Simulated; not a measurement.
# Ni2H, PBE: a self-consistent calculation at fixed positions

Program: an electronic-structure code (development build), plane waves with its own PAW datasets. The cell matches entry 1530161 of the Crystallography Open Database, at 1.049 times its volume per atom.

## Input

Lengths are in Å, energies in eV and positions fractional. Keys for the starting density, mixing and convergence are left out.

```yaml
crystal:
  lattice:
    - [2.685839, 0.0, 0.0]
    - [-1.34292, 2.32601, 0.0]
    - [0.0, 0.0, 4.377827]
  atoms:
    - { symbol: Ni, position: [0.33333, 0.66667, 0.261] }
    - { symbol: Ni, position: [0.66667, 0.33333, 0.796] }
    - { symbol: H, position: [0.0, 0.0, 0.028] }
kpoints:
  mp_grid: { grid: [8, 8, 4], shift: [0.0, 0.0, 0.0] }
magnetization:
  spin_polarized: false
scf:
  occupations: { method: fermi_dirac }
  lower_state_search: "off"
hamiltonian:
  pseudopotentials: { kind: paw }
  xc: pbe
basis:
  ecutwfc: 420
```

## Result

- Free energy: -11695.0345 eV per cell, -3898.3448 eV per atom (its zero depends on the PAW datasets)
- Energy extrapolated to zero smearing: -11694.9649 eV per cell
- Valence electrons: 37
- k-points at the start of the run: 35
- Spin: not polarised

Electrons near each atom are the smooth valence density's integral over a sphere (radii in Å: Ni 1.38, H 0.66). The spheres may overlap, only waves up to 11 Å⁻¹ are summed, and the values aren't ionic charges.

| Atom | Electrons |
|---|---|
| Ni 1 | 17.69 |
| Ni 2 | 17.69 |
| H 3 | 0.68 |

Long-wave Fourier components of the smooth valence density, as its integral over the cell times exp(-iG·r), in electrons:

| h k l | d, Å | Re | Im |
|---|---|---|---|
| 0 0 1 | 4.378 | 4.13 | -0.74 |
| 0 1 0 | 2.326 | -11.2 | 0.00 |
| 1 0 0 | 2.326 | -11.2 | 0.00 |
| 1 -1 0 | 2.326 | -11.2 | 0.00 |
| 0 0 2 | 2.189 | -20.1 | 7.52 |
| 0 1 1 | 2.054 | 17.3 | -3.14 |
| 0 1 -1 | 2.054 | -18.9 | -3.42 |
| 1 0 1 | 2.054 | -18.9 | 3.42 |
| 1 0 -1 | 2.054 | 17.3 | 3.14 |
| 1 -1 1 | 2.054 | 17.3 | -3.14 |
| 1 -1 -1 | 2.054 | -18.9 | -3.42 |
| 0 1 2 | 1.594 | 10.9 | -4.10 |
| 0 1 -2 | 1.594 | 4.95 | 1.85 |
| 1 0 2 | 1.594 | 4.95 | -1.85 |

This state isn't known to be the ground state.
